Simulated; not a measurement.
# Si2Al2Sr3, a composed functional: a self-consistent calculation at fixed positions

Program: an electronic-structure code (development build), plane waves with its own PAW datasets. The cell is strained, with displaced atoms. It was generated, and needn't be a real material.

## Input

Lengths are in Å, energies in eV and positions fractional. Keys for the starting density, mixing and convergence are left out.

```yaml
crystal:
  lattice:
    - [0.067276, 0.044838, 4.656065]
    - [3.953804, -0.098107, 0.056749]
    - [1.714376, 9.446066, -2.211418]
  atoms:
    - { symbol: Si, position: [0.354571, 0.633683, 0.717791] }
    - { symbol: Si, position: [0.647879, 0.352844, 0.276904] }
    - { symbol: Al, position: [0.430284, 0.065616, 0.860574] }
    - { symbol: Al, position: [0.564547, 0.936165, 0.128404] }
    - { symbol: Sr, position: [0.996632, 0.490278, 0.997819] }
    - { symbol: Sr, position: [0.173589, 0.82701, 0.366506] }
    - { symbol: Sr, position: [0.819683, 0.179965, 0.627174] }
kpoints:
  mp_grid: { grid: [4, 5, 2], shift: [0.5, 0.0, 0.5] }
magnetization:
  spin_polarized: false
scf:
  occupations: { method: gaussian, width: 0.0977 }
  lower_state_search: "off"
hamiltonian:
  pseudopotentials: { kind: paw }
  xc: { exchange: b88, correlation: lda }
basis:
  ecutwfc: 420
```

## Result

- Free energy: -13215.5590 eV per cell, -1887.9370 eV per atom (its zero depends on the PAW datasets)
- Energy extrapolated to zero smearing: -13215.5554 eV per cell
- Valence electrons: 44
- k-points at the start of the run: 20
- Spin: not polarised

Electrons near each atom are the smooth valence density's integral over a sphere (radii in Å: Si 1.40, Al 1.40, Sr 1.40). The spheres may overlap, only waves up to 11 Å⁻¹ are summed, and the values aren't ionic charges.

| Atom | Electrons |
|---|---|
| Si 1 | 3.49 |
| Si 2 | 3.47 |
| Al 3 | 2.36 |
| Al 4 | 2.33 |
| Sr 5 | 8.12 |
| Sr 6 | 8.12 |
| Sr 7 | 8.12 |

Long-wave Fourier components of the smooth valence density, as its integral over the cell times exp(-iG·r), in electrons:

| h k l | d, Å | Re | Im |
|---|---|---|---|
| 0 0 1 | 9.508 | -1.11 | -0.03 |
| 0 0 2 | 4.754 | 0.71 | -0.03 |
| 1 0 0 | 4.542 | 6.98 | 0.25 |
| 1 0 -1 | 4.500 | 5.42 | 0.19 |
| 0 1 0 | 3.905 | -1.00 | -0.61 |
| 0 1 1 | 3.829 | -2.14 | -0.54 |
| 1 0 1 | 3.788 | -2.48 | -0.26 |
| 1 0 -2 | 3.716 | -2.29 | 0.06 |
| 0 1 -1 | 3.428 | -12.0 | 0.23 |
| 0 1 2 | 3.280 | -11.4 | -0.38 |
| 0 0 3 | 3.169 | 13.1 | 0.63 |
| 1 1 0 | 3.056 | 6.12 | -0.31 |
| 1 0 2 | 2.974 | 13.7 | 0.76 |
| 1 -1 -1 | 2.968 | 5.81 | 0.30 |

This state isn't known to be the ground state.
